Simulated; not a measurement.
# Sc2Sb2, LDA: a self-consistent calculation at fixed positions

Program: an electronic-structure code (development build), plane waves with its own PAW datasets. The cell is a known structure type with other elements put in, then strained and with its atoms displaced. It was generated, and needn't be a real material.

## Input

Lengths are in Å, energies in eV and positions fractional. Keys for the starting density, mixing and convergence are left out.

```yaml
crystal:
  lattice:
    - [3.948854, -0.000476, -0.011732]
    - [-1.974839, 3.386678, 0.009491]
    - [-0.019727, 0.007038, 6.620406]
  atoms:
    - { symbol: Sc, position: [0.982013, 0.981945, 0.997273] }
    - { symbol: Sc, position: [0.021358, 0.99674, 0.505857] }
    - { symbol: Sb, position: [0.33625, 0.674702, 0.248537] }
    - { symbol: Sb, position: [0.647518, 0.300653, 0.75643] }
kpoints:
  mp_grid: { grid: [5, 5, 3], shift: [0.5, 0.5, 0.0] }
magnetization:
  spin_polarized: false
scf:
  occupations: { method: fermi_dirac }
  lower_state_search: "off"
hamiltonian:
  pseudopotentials: { kind: paw }
  xc: lda
basis:
  ecutwfc: 420
```

## Result

- Free energy: -16853.4270 eV per cell, -4213.3567 eV per atom (its zero depends on the PAW datasets)
- Energy extrapolated to zero smearing: -16853.4125 eV per cell
- Valence electrons: 52
- k-points at the start of the run: 38
- Spin: not polarised

Electrons near each atom are the smooth valence density's integral over a sphere (radii in Å: Sc 1.40, Sb 1.40). The spheres may overlap, only waves up to 11 Å⁻¹ are summed, and the values aren't ionic charges.

| Atom | Electrons |
|---|---|
| Sc 1 | 9.78 |
| Sc 2 | 9.74 |
| Sb 3 | 13.44 |
| Sb 4 | 13.48 |

Long-wave Fourier components of the smooth valence density, as the integral over the cell of the density times exp(-iG·r), in electrons:

| h k l | d, Å | Re | Im |
|---|---|---|---|
| 0 0 1 | 6.620 | 0.67 | 0.50 |
| 1 -1 0 | 3.412 | 3.11 | -0.81 |
| 1 0 0 | 3.411 | 2.92 | -0.71 |
| 0 1 0 | 3.386 | 6.39 | 0.34 |
| 0 0 2 | 3.310 | -5.75 | 0.34 |
| 1 -1 -1 | 3.040 | -15.3 | 0.81 |
| 1 0 -1 | 3.037 | 14.7 | 2.23 |
| 1 0 1 | 3.027 | -15.1 | 1.39 |
| 1 -1 1 | 3.025 | 14.9 | 0.71 |
| 0 1 1 | 3.018 | 16.3 | 1.95 |
| 0 1 -1 | 3.012 | -16.7 | -1.30 |
| 1 -1 -2 | 2.383 | 17.3 | -0.52 |
| 1 0 -2 | 2.380 | 18.5 | 0.76 |
| 1 0 2 | 2.371 | 17.2 | -0.12 |

This state isn't known to be the ground state.
